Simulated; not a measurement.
# Pd3Lu, r2SCAN: a self-consistent calculation at fixed positions

Program: an electronic-structure code (development build), plane waves with its own PAW datasets. The cell is strained, with displaced atoms. It was generated, and needn't be a real material.

## Input

Lengths are in Å, energies in eV and positions fractional. Keys for the starting density, mixing and convergence are left out.

```yaml
crystal:
  lattice:
    - [4.012276, 0.011311, 0.002931]
    - [0.011311, 4.033553, -0.005025]
    - [0.002931, -0.005025, 3.972379]
  atoms:
    - { symbol: Pd, position: [0.994161, 0.526115, 0.520627] }
    - { symbol: Pd, position: [0.527206, 0.034094, 0.464042] }
    - { symbol: Pd, position: [0.464813, 0.531089, 0.988787] }
    - { symbol: Lu, position: [0.989491, 0.946316, 0.016982] }
kpoints:
  mp_grid: { grid: [5, 5, 5], shift: [0.0, 0.0, 0.0] }
magnetization:
  spin_polarized: false
scf:
  occupations: { method: fermi_dirac }
  lower_state_search: "off"
hamiltonian:
  pseudopotentials: { kind: paw }
  xc: r2scan
basis:
  ecutwfc: 500
```

## Result

- Free energy: -35703.9291 eV per cell, -8925.9823 eV per atom (its zero depends on the PAW datasets)
- Energy extrapolated to zero smearing: -35703.8930 eV per cell
- Valence electrons: 79
- k-points at the start of the run: 63
- Spin: not polarised

Electrons near each atom are the smooth valence density's integral over a sphere (radii in Å: Pd 1.40, Lu 1.40). The spheres may overlap, only waves up to 11 Å⁻¹ are summed, and the values aren't ionic charges.

| Atom | Electrons |
|---|---|
| Pd 1 | 17.54 |
| Pd 2 | 17.50 |
| Pd 3 | 17.54 |
| Lu 4 | 23.24 |

Long-wave Fourier components of the smooth valence density, as the integral over the cell of the density times exp(-iG·r), in electrons:

| h k l | d, Å | Re | Im |
|---|---|---|---|
| 0 1 0 | 4.034 | 4.81 | 8.68 |
| 1 0 0 | 4.012 | 6.27 | 1.14 |
| 0 0 1 | 3.972 | 6.09 | -2.47 |
| 1 1 0 | 2.853 | 5.07 | 12.5 |
| 1 -1 0 | 2.837 | 4.14 | -2.65 |
| 0 1 -1 | 2.834 | 5.33 | 14.5 |
| 0 1 1 | 2.827 | 4.64 | 1.82 |
| 1 0 1 | 2.825 | 5.97 | -2.23 |
| 1 0 -1 | 2.821 | 4.63 | -4.98 |
| 1 1 -1 | 2.318 | 38.0 | 1.43 |
| 1 1 1 | 2.316 | 40.4 | 1.32 |
| 1 -1 1 | 2.312 | 39.0 | 1.99 |
| 1 -1 -1 | 2.305 | 39.8 | 2.00 |
| 0 2 0 | 2.017 | 30.7 | -0.53 |

This state isn't known to be the ground state.
